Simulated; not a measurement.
# Mn3TlN, r2SCAN: a self-consistent calculation at fixed positions

Program: an electronic-structure code (development build), plane waves with its own PAW datasets. The cell is a known structure type with other elements put in, then strained and with its atoms displaced. It was generated, and needn't be a real material.

## Input

Lengths are in Å, energies in eV and positions fractional. Keys for the starting density, mixing and convergence are left out.

```yaml
crystal:
  lattice:
    - [4.28967, 3.5e-05, -0.024149]
    - [3.5e-05, 4.339809, 0.007218]
    - [-0.024149, 0.007218, 4.320991]
  atoms:
    - { symbol: Mn, position: [0.990726, 0.496759, 0.505029] }
    - { symbol: Mn, position: [0.501944, 0.996552, 0.504561] }
    - { symbol: Mn, position: [0.496387, 0.501889, 0.992541] }
    - { symbol: Tl, position: [0.007748, 0.99398, 0.99846] }
    - { symbol: "N", position: [0.500853, 0.494574, 0.493651] }
kpoints:
  mp_grid: { grid: [4, 4, 4], shift: [0.5, 0.5, 0.0] }
magnetization:
  spin_polarized: false
scf:
  occupations: { method: cold, width: 0.0117 }
  lower_state_search: "off"
hamiltonian:
  pseudopotentials: { kind: paw }
  xc: r2scan
basis:
  ecutwfc: 500
```

## Result

- Free energy: -23549.3059 eV per cell, -4709.8612 eV per atom (its zero depends on the PAW datasets)
- Energy extrapolated to zero smearing: -23549.3058 eV per cell
- Valence electrons: 63
- k-points at the start of the run: 32
- Spin: not polarised

Electrons near each atom are the smooth valence density's integral over a sphere (radii in Å: Mn 1.40, Tl 1.40, N 1.02). The spheres may overlap, only waves up to 11 Å⁻¹ are summed, and the values aren't ionic charges.

| Atom | Electrons |
|---|---|
| Mn 1 | 14.23 |
| Mn 2 | 14.20 |
| Mn 3 | 14.21 |
| Tl 4 | 11.30 |
| N 5 | 4.76 |

Long-wave Fourier components of the smooth valence density, as its integral over the cell times exp(-iG·r), in electrons:

| h k l | d, Å | Re | Im |
|---|---|---|---|
| 0 1 0 | 4.340 | -7.07 | 0.38 |
| 0 0 1 | 4.321 | -7.06 | 1.27 |
| 1 0 0 | 4.290 | -7.09 | 0.17 |
| 0 1 1 | 3.067 | -0.09 | 0.17 |
| 1 0 -1 | 3.061 | -0.05 | -1.09 |
| 0 1 -1 | 3.057 | -0.08 | 0.82 |
| 1 1 0 | 3.051 | -0.07 | -0.80 |
| 1 -1 0 | 3.051 | -0.13 | -0.42 |
| 1 0 1 | 3.027 | -0.12 | -1.61 |
| 1 -1 -1 | 2.504 | 30.1 | 0.18 |
| 1 1 -1 | 2.499 | 30.0 | 0.95 |
| 1 1 1 | 2.486 | 29.9 | 0.58 |
| 1 -1 1 | 2.480 | 29.8 | -0.18 |
| 0 2 0 | 2.170 | 31.1 | 0.98 |

This state isn't known to be the ground state.
